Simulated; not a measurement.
# Si2Co2Cl2, r2SCAN: a self-consistent calculation at fixed positions

Program: an electronic-structure code (development build), plane waves with its own PAW datasets. The cell is a known structure type with other elements put in, then strained and with its atoms displaced. It was generated, and needn't be a real material.

## Input

Lengths are in Å, energies in eV and positions fractional. Keys for the starting density, mixing and convergence are left out.

```yaml
crystal:
  lattice:
    - [4.074216, 0.023699, 0.022067]
    - [-2.016584, 3.591741, 0.027381]
    - [0.041332, 0.083084, 7.692234]
  atoms:
    - { symbol: Si, position: [0.353552, 0.647374, 0.762395] }
    - { symbol: Si, position: [0.669403, 0.326902, 0.251476] }
    - { symbol: Co, position: [0.405372, 0.686821, 0.211173] }
    - { symbol: Co, position: [0.656715, 0.28265, 0.775153] }
    - { symbol: Cl, position: [0.040711, 0.115705, 0.991907] }
    - { symbol: Cl, position: [0.982654, 0.989199, 0.523299] }
kpoints:
  mp_grid: { grid: [5, 5, 3], shift: [0.0, 0.0, 0.5] }
magnetization:
  spin_polarized: false
scf:
  occupations: { method: fermi_dirac }
  lower_state_search: "off"
hamiltonian:
  pseudopotentials: { kind: paw }
  xc: r2scan
basis:
  ecutwfc: 500
```

## Result

- Free energy: -13703.8584 eV per cell, -2283.9764 eV per atom (its zero depends on the PAW datasets)
- Energy extrapolated to zero smearing: -13703.7613 eV per cell
- Valence electrons: 56
- k-points at the start of the run: 38
- Spin: not polarised

Electrons near each atom are the smooth valence density's integral over a sphere (radii in Å: Si 1.40, Co 1.39, Cl 1.28). The spheres may overlap, only waves up to 11 Å⁻¹ are summed, and the values aren't ionic charges.

| Atom | Electrons |
|---|---|
| Si 1 | 3.14 |
| Si 2 | 3.10 |
| Co 3 | 16.49 |
| Co 4 | 16.51 |
| Cl 5 | 6.17 |
| Cl 6 | 6.11 |

Long-wave Fourier components of the smooth valence density, as its integral over the cell times exp(-iG·r), in electrons:

| h k l | d, Å | Re | Im |
|---|---|---|---|
| 0 0 1 | 7.691 | 6.64 | 1.48 |
| 0 0 2 | 3.845 | -20.4 | -2.71 |
| 0 1 0 | 3.603 | -2.17 | -3.39 |
| 1 0 0 | 3.564 | -12.1 | 3.22 |
| 1 -1 0 | 3.529 | -5.35 | 5.88 |
| 0 1 1 | 3.290 | 19.8 | 0.98 |
| 1 0 1 | 3.258 | -19.8 | 2.51 |
| 0 1 -1 | 3.236 | -25.1 | -4.63 |
| 1 0 -1 | 3.209 | 11.9 | -5.42 |
| 1 -1 -1 | 3.209 | -21.9 | 8.75 |
| 1 -1 1 | 3.206 | 16.8 | -2.29 |
| 0 1 2 | 2.658 | 20.7 | 0.44 |
| 1 0 2 | 2.640 | 15.2 | -2.07 |
| 1 -1 -2 | 2.602 | 7.71 | 1.16 |

This state isn't known to be the ground state.
